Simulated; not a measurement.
# O4Tl4N4, PBE with spin-orbit coupling: a self-consistent calculation at fixed positions

Program: an electronic-structure code (development build), plane waves with its own PAW datasets. The cell is a known structure type with other elements put in, at an estimated volume. It was generated, and needn't be a real material.

## Input

Lengths are in Å, energies in eV and positions fractional. Keys for the starting density, mixing and convergence are left out.

```yaml
crystal:
  lattice:
    - [5.626172, 0.0, 0.0]
    - [0.0, 5.704313, 0.0]
    - [-0.975214, 0.0, 5.79037]
  atoms:
    - { symbol: O, position: [0.065, 0.3331, 0.3439] }
    - { symbol: O, position: [0.935, 0.8331, 0.1561] }
    - { symbol: O, position: [0.935, 0.6669, 0.6561] }
    - { symbol: O, position: [0.065, 0.1669, 0.8439] }
    - { symbol: Tl, position: [0.2921, 0.044, 0.215] }
    - { symbol: Tl, position: [0.7079, 0.544, 0.285] }
    - { symbol: Tl, position: [0.7079, 0.956, 0.785] }
    - { symbol: Tl, position: [0.2921, 0.456, 0.715] }
    - { symbol: "N", position: [0.4425, 0.7529, 0.4819] }
    - { symbol: "N", position: [0.5575, 0.2529, 0.0181] }
    - { symbol: "N", position: [0.5575, 0.2471, 0.5181] }
    - { symbol: "N", position: [0.4425, 0.7471, 0.9819] }
kpoints:
  mp_grid: { grid: [3, 3, 3], shift: [0.5, 0.0, 0.5] }
magnetization:
  noncollinear: true
  spin_orbit: true
scf:
  occupations: { method: fermi_dirac }
hamiltonian:
  pseudopotentials: { kind: paw_fr }
  xc: pbe
basis:
  ecutwfc: 420
```

## Result

- Free energy: -49700.4406 eV per cell, -4141.7034 eV per atom (its zero depends on the PAW datasets)
- Energy extrapolated to zero smearing: -49700.1229 eV per cell
- Valence electrons: 96
- k-points at the start of the run: 10
- Spin: spinor wavefunctions, with every site's spin moment under 0.01 μB

Electrons near each atom are the smooth valence density's integral over a sphere (radii in Å: O 0.95, Tl 1.40, N 1.02). The spheres may overlap, only waves up to 11 Å⁻¹ are summed, and the values aren't ionic charges.

| Atom | Electrons |
|---|---|
| O 1 | 5.40 |
| O 2 | 5.40 |
| O 3 | 5.40 |
| O 4 | 5.40 |
| Tl 5 | 11.23 |
| Tl 6 | 11.23 |
| Tl 7 | 11.23 |
| Tl 8 | 11.23 |
| N 9 | 4.42 |
| N 10 | 4.42 |
| N 11 | 4.42 |
| N 12 | 4.42 |

Long-wave Fourier components of the smooth valence density, as its integral over the cell times exp(-iG·r), in electrons:

| h k l | d, Å | Re | Im |
|---|---|---|---|
| 1 0 0 | 5.548 | -7.02 | 0.00 |
| 0 1 1 | 4.064 | 12.8 | 0.00 |
| 0 1 -1 | 4.064 | 12.8 | 0.00 |
| 1 1 0 | 3.977 | -10.5 | 0.00 |
| 1 -1 0 | 3.977 | 10.5 | 0.00 |
| 1 1 -1 | 3.477 | 28.6 | 0.00 |
| 1 -1 -1 | 3.477 | 28.6 | 0.00 |
| 1 1 1 | 3.110 | -19.5 | 0.00 |
| 1 -1 1 | 3.110 | -19.5 | 0.00 |
| 0 0 2 | 2.895 | -18.0 | 0.00 |
| 0 2 0 | 2.852 | 0.99 | 0.00 |
| 2 0 0 | 2.774 | -1.01 | 0.00 |
| 1 0 -2 | 2.762 | -7.67 | 0.00 |
| 0 1 2 | 2.582 | 7.34 | 0.00 |

A later search on this cell and these settings reached a state 73 meV per atom lower, so the state above isn't the ground state.
